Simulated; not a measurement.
# Rb2Sn2Sb2, LDA: a self-consistent calculation at fixed positions

Program: an electronic-structure code (development build), plane waves with its own PAW datasets. The cell is a known structure type with other elements put in, at an estimated volume, with no exact symmetry. It was generated, and needn't be a real material.

## Input

Lengths are in Å, energies in eV and positions fractional. Keys for the starting density, mixing and convergence are left out.

```yaml
crystal:
  lattice:
    - [2.23574926, 3.83431393, -0.04450445]
    - [-2.27015793, 3.85417917, -0.004758]
    - [-0.1200696, -0.08591939, 13.50974432]
  atoms:
    - { symbol: Rb, position: [0.19057, 0.420257, 0.682678] }
    - { symbol: Rb, position: [0.645841, 0.66354, 0.225806] }
    - { symbol: Sn, position: [0.981332, 0.054571, 0.998412] }
    - { symbol: Sn, position: [0.044601, 0.017201, 0.519639] }
    - { symbol: Sb, position: [0.359713, 0.316187, 0.37028] }
    - { symbol: Sb, position: [0.719663, 0.557746, 0.911947] }
kpoints:
  mp_grid: { grid: [5, 5, 2], shift: [0.5, 0.5, 0.0] }
magnetization:
  spin_polarized: false
scf:
  occupations: { method: cold, width: 0.0129 }
  lower_state_search: "off"
hamiltonian:
  pseudopotentials: { kind: paw }
  xc: lda
basis:
  ecutwfc: 420
```

## Result

- Free energy: -30770.5503 eV per cell, -5128.4251 eV per atom (its zero depends on the PAW datasets)
- Energy extrapolated to zero smearing: -30770.5503 eV per cell
- Valence electrons: 76
- k-points at the start of the run: 26
- Spin: not polarised

Electrons near each atom are the smooth valence density's integral over a sphere (radii in Å: Rb 1.40, Sn 1.40, Sb 1.40). The spheres may overlap, only waves up to 11 Å⁻¹ are summed, and the values aren't ionic charges.

| Atom | Electrons |
|---|---|
| Rb 1 | 7.48 |
| Rb 2 | 7.49 |
| Sn 3 | 12.47 |
| Sn 4 | 12.12 |
| Sb 5 | 13.05 |
| Sb 6 | 13.37 |

Long-wave Fourier components of the smooth valence density, as its integral over the cell times exp(-iG·r), in electrons:

| h k l | d, Å | Re | Im |
|---|---|---|---|
| 0 0 1 | 13.507 | 0.32 | -1.82 |
| 0 0 2 | 6.754 | 17.5 | 14.8 |
| 0 0 3 | 4.502 | 11.6 | 11.8 |
| 0 1 0 | 3.902 | -2.87 | -8.24 |
| 1 0 0 | 3.872 | 9.10 | -0.08 |
| 1 1 0 | 3.844 | 5.95 | -8.45 |
| 0 1 1 | 3.758 | -6.34 | 6.92 |
| 1 0 -1 | 3.744 | 4.37 | 10.8 |
| 0 1 -1 | 3.740 | -2.38 | 11.7 |
| 1 1 -1 | 3.710 | -1.17 | -17.6 |
| 1 0 1 | 3.700 | -0.36 | 30.4 |
| 1 1 1 | 3.685 | 8.37 | -13.9 |
| 0 1 2 | 3.392 | 23.5 | -14.6 |
| 1 0 -2 | 3.391 | 22.4 | 13.0 |

This state isn't known to be the ground state.
